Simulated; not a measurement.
# Pb2Ru4, RPBE: a self-consistent calculation at fixed positions

Program: an electronic-structure code (development build), plane waves with its own PAW datasets. The cell is a known structure type with other elements put in, at an estimated volume. It was generated, and needn't be a real material.

## Input

Lengths are in Å, energies in eV and positions fractional. Keys for the starting density, mixing and convergence are left out.

```yaml
crystal:
  lattice:
    - [3.35869037, 6.71738075, 3.35869037]
    - [3.35869037, 0.0, 3.35869037]
    - [-3.35869037, 0.0, 3.35869037]
  atoms:
    - { symbol: Pb, position: [0.0, 0.0, 0.0] }
    - { symbol: Pb, position: [0.5, 0.0, 0.5] }
    - { symbol: Ru, position: [0.25, 0.25, 0.0], spin: 2, spin_axis: [-0.44988, 0.36515, 0.81503] }
    - { symbol: Ru, position: [0.75, 0.25, 0.5], spin: 2, spin_axis: [0.81503, 0.36515, -0.44988] }
    - { symbol: Ru, position: [0.25, 0.75, 0.5], spin: 2, spin_axis: [-0.44988, 0.36515, 0.81503] }
    - { symbol: Ru, position: [0.75, 0.75, 0.0], spin: 2, spin_axis: [0.81503, 0.36515, -0.44988] }
kpoints:
  mp_grid: { grid: [3, 5, 4], shift: [0.0, 0.0, 0.5] }
magnetization:
  noncollinear: true
  spin_orbit: false
scf:
  occupations: { method: cold, width: 0.1259 }
hamiltonian:
  pseudopotentials: { kind: paw }
  xc: rpbe
basis:
  ecutwfc: 420
```

## Result

- Free energy: -47378.9673 eV per cell, -7896.4946 eV per atom (its zero depends on the PAW datasets)
- Energy extrapolated to zero smearing: -47378.9662 eV per cell
- Valence electrons: 92
- k-points at the start of the run: 16
- Spin: spinor wavefunctions
- Total spin moment of the cell: about (2.6, 5.2, 2.6) μB

Electrons near each atom are the smooth valence density's integral over a sphere (radii in Å: Pb 1.40, Ru 1.40). The spheres may overlap, only waves up to 11 Å⁻¹ are summed, and the values aren't ionic charges. The spin moments are the program's own, under a smooth weight round each atom that overlaps its neighbours', so an atom can show some of a neighbour's spin and they needn't add up to the total.

| Atom | Electrons | Spin moment (x, y, z), μB |
|---|---|---|
| Pb 1 | 12.12 | -0.01, -0.02, -0.01 |
| Pb 2 | 12.12 | -0.01, -0.02, -0.01 |
| Ru 3 | 14.66 | 0.54, 1.09, 0.55 |
| Ru 4 | 14.66 | 0.55, 1.09, 0.54 |
| Ru 5 | 14.66 | 0.54, 1.09, 0.55 |
| Ru 6 | 14.66 | 0.55, 1.09, 0.54 |

Long-wave Fourier components of the smooth valence density, as its integral over the cell times exp(-iG·r), in electrons:

| h k l | d, Å | Re | Im |
|---|---|---|---|
| 0 1 0 | 3.878 | 18.6 | 0.00 |
| 1 0 1 | 3.878 | 18.6 | 0.00 |
| 1 0 -1 | 3.878 | 18.6 | 0.00 |
| 2 1 0 | 3.878 | 18.6 | 0.00 |
| 2 0 0 | 3.359 | -25.5 | 0.00 |
| 1 1 1 | 3.359 | -25.5 | 0.00 |
| 1 1 -1 | 3.359 | -25.5 | 0.00 |
| 1 -1 1 | 2.375 | 41.1 | 0.00 |
| 1 -1 -1 | 2.375 | 41.1 | 0.00 |
| 3 1 1 | 2.375 | 41.1 | 0.00 |
| 3 1 -1 | 2.375 | 41.1 | 0.00 |
| 0 0 2 | 2.375 | 41.1 | 0.00 |
| 2 2 0 | 2.375 | 41.1 | 0.00 |
| 2 -1 0 | 2.025 | 8.57 | 0.00 |

This state isn't known to be the ground state.
